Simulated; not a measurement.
# Nb2S2C, PBE: a self-consistent calculation at fixed positions

Program: an electronic-structure code (development build), plane waves with its own PAW datasets. The cell is strained, with displaced atoms. It was generated, and needn't be a real material.

## Input

Lengths are in Å, energies in eV and positions fractional. Keys for the starting density, mixing and convergence are left out.

```yaml
crystal:
  lattice:
    - [3.368657, -0.001058, 0.001332]
    - [-1.685245, 2.912257, -0.001295]
    - [0.003481, -0.001901, 8.806178]
  atoms:
    - { symbol: Nb, position: [0.262236, 0.608801, 0.161464] }
    - { symbol: Nb, position: [0.680407, 0.302474, 0.857251] }
    - { symbol: S, position: [0.369666, 0.641133, 0.661734] }
    - { symbol: S, position: [0.704148, 0.348628, 0.33154] }
    - { symbol: C, position: [0.956724, 0.003036, 0.004314] }
kpoints:
  mp_grid: { grid: [6, 6, 2], shift: [0.0, 0.5, 0.5] }
magnetization:
  spin_polarized: false
scf:
  occupations: { method: fermi_dirac }
  lower_state_search: "off"
hamiltonian:
  pseudopotentials: { kind: paw }
  xc: pbe
basis:
  ecutwfc: 420
```

## Result

- Free energy: -11162.8644 eV per cell, -2232.5729 eV per atom (its zero depends on the PAW datasets)
- Energy extrapolated to zero smearing: -11162.8275 eV per cell
- Valence electrons: 42
- k-points at the start of the run: 36
- Spin: not polarised

Electrons near each atom are the smooth valence density's integral over a sphere (radii in Å: Nb 1.40, S 1.32, C 1.06). The spheres may overlap, only waves up to 11 Å⁻¹ are summed, and the values aren't ionic charges.

| Atom | Electrons |
|---|---|
| Nb 1 | 11.47 |
| Nb 2 | 11.29 |
| S 3 | 5.28 |
| S 4 | 5.52 |
| C 5 | 3.76 |

Long-wave Fourier components of the smooth valence density, as its integral over the cell times exp(-iG·r), in electrons:

| h k l | d, Å | Re | Im |
|---|---|---|---|
| 0 0 1 | 8.806 | 11.9 | -1.01 |
| 0 0 2 | 4.403 | -6.93 | 0.34 |
| 0 0 3 | 2.935 | -5.06 | 2.36 |
| 1 -1 0 | 2.917 | -8.11 | 2.01 |
| 1 0 0 | 2.915 | -3.38 | 0.61 |
| 0 1 0 | 2.912 | -7.90 | -2.21 |
| 1 -1 1 | 2.770 | 2.41 | 0.82 |
| 1 -1 -1 | 2.768 | -5.83 | -0.09 |
| 1 0 1 | 2.768 | -4.85 | -1.84 |
| 1 0 -1 | 2.767 | 7.55 | 3.12 |
| 0 1 -1 | 2.765 | -4.91 | -4.05 |
| 0 1 1 | 2.764 | 4.45 | 0.78 |
| 1 -1 2 | 2.433 | 14.2 | -2.33 |
| 1 0 2 | 2.431 | -8.43 | 0.14 |

This state isn't known to be the ground state.
